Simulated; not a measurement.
# Fe8Cl16, PBE: a self-consistent calculation at fixed positions

Program: an electronic-structure code (development build), plane waves with its own PAW datasets. The cell is strained, with displaced atoms. It was generated, and needn't be a real material.

## Input

Lengths are in Å, energies in eV and positions fractional. Keys for the starting density, mixing and convergence are left out.

```yaml
crystal:
  lattice:
    - [3.601359, 4.01323, 5.889923]
    - [-6.9252, -1.992141, 5.708241]
    - [3.535463, -6.051461, 0.063227]
  atoms:
    - { symbol: Fe, position: [0.979933, 0.002302, 0.989474] }
    - { symbol: Fe, position: [0.009141, 0.992498, 0.507117] }
    - { symbol: Fe, position: [0.503371, 0.492474, 0.497041] }
    - { symbol: Fe, position: [0.742822, 0.248758, 0.739903] }
    - { symbol: Fe, position: [0.486803, 0.499453, 0.991106] }
    - { symbol: Fe, position: [0.755623, 0.243589, 0.253694] }
    - { symbol: Fe, position: [0.237453, 0.743088, 0.251144] }
    - { symbol: Fe, position: [0.253902, 0.749851, 0.73954] }
    - { symbol: Cl, position: [0.531787, 0.237649, 0.959538] }
    - { symbol: Cl, position: [0.528354, 0.232756, 0.440357] }
    - { symbol: Cl, position: [0.036906, 0.738786, 0.430336] }
    - { symbol: Cl, position: [0.275331, 0.477709, 0.698865] }
    - { symbol: Cl, position: [0.01223, 0.736296, 0.937084] }
    - { symbol: Cl, position: [0.271896, 0.49323, 0.217056] }
    - { symbol: Cl, position: [0.789504, 0.975702, 0.173649] }
    - { symbol: Cl, position: [0.781077, 0.98412, 0.692989] }
    - { symbol: Cl, position: [0.20552, 0.998822, 0.300405] }
    - { symbol: Cl, position: [0.211923, 0.026034, 0.827034] }
    - { symbol: Cl, position: [0.723264, 0.512574, 0.792545] }
    - { symbol: Cl, position: [0.965382, 0.272286, 0.066751] }
    - { symbol: Cl, position: [0.717208, 0.511961, 0.304] }
    - { symbol: Cl, position: [0.962627, 0.256073, 0.543919] }
    - { symbol: Cl, position: [0.467621, 0.769807, 0.565973] }
    - { symbol: Cl, position: [0.46587, 0.765637, 0.045633] }
kpoints:
  mp_grid: { grid: [3, 2, 3], shift: [0.0, 0.0, 0.5] }
magnetization:
  spin_polarized: false
scf:
  occupations: { method: gaussian, width: 0.2727 }
  lower_state_search: "off"
hamiltonian:
  pseudopotentials: { kind: paw }
  xc: pbe
basis:
  ecutwfc: 420
```

## Result

- Free energy: -53122.9227 eV per cell, -2213.4551 eV per atom (its zero depends on the PAW datasets)
- Energy extrapolated to zero smearing: -53122.6106 eV per cell
- Valence electrons: 240
- k-points at the start of the run: 10
- Spin: not polarised

Electrons near each atom are the smooth valence density's integral over a sphere (radii in Å: Fe 1.40, Cl 1.28). The spheres may overlap, only waves up to 11 Å⁻¹ are summed, and the values aren't ionic charges.

| Atom | Electrons |
|---|---|
| Fe 1 | 15.65 |
| Fe 2 | 15.51 |
| Fe 3 | 15.44 |
| Fe 4 | 15.39 |
| Fe 5 | 15.36 |
| Fe 6 | 15.53 |
| Fe 7 | 15.62 |
| Fe 8 | 15.38 |
| Cl 9 | 6.20 |
| Cl 10 | 6.22 |
| Cl 11 | 6.28 |
| Cl 12 | 6.20 |
| Cl 13 | 6.18 |
| Cl 14 | 6.23 |
| Cl 15 | 6.25 |
| Cl 16 | 6.23 |
| Cl 17 | 6.24 |
| Cl 18 | 6.20 |
| Cl 19 | 6.20 |
| Cl 20 | 6.20 |
| Cl 21 | 6.19 |
| Cl 22 | 6.23 |
| Cl 23 | 6.20 |
| Cl 24 | 6.19 |

Long-wave Fourier components of the smooth valence density, as the integral over the cell of the density times exp(-iG·r), in electrons:

| h k l | d, Å | Re | Im |
|---|---|---|---|
| 0 1 0 | 9.027 | 0.44 | 0.17 |
| 1 0 0 | 7.821 | 2.36 | 0.80 |
| 0 0 1 | 6.743 | -1.52 | 0.98 |
| 1 -1 0 | 5.998 | 0.19 | 0.70 |
| 0 1 -1 | 5.971 | 1.93 | -1.08 |
| 1 1 0 | 5.827 | 125 | 5.56 |
| 1 0 -1 | 5.708 | 1.22 | 4.55 |
| 1 1 -1 | 5.159 | -5.45 | 2.18 |
| 0 1 1 | 4.970 | 1.25 | 1.71 |
| 1 0 1 | 4.663 | -0.68 | -1.27 |
| 1 -1 -1 | 4.547 | 3.39 | 1.21 |
| 0 2 0 | 4.513 | -0.20 | 1.60 |
| 1 -1 1 | 4.419 | 2.26 | 7.46 |
| 0 2 -1 | 4.129 | 3.14 | -4.92 |

This state isn't known to be the ground state. Spin polarisation was switched off, and a magnetic state may lie much lower.
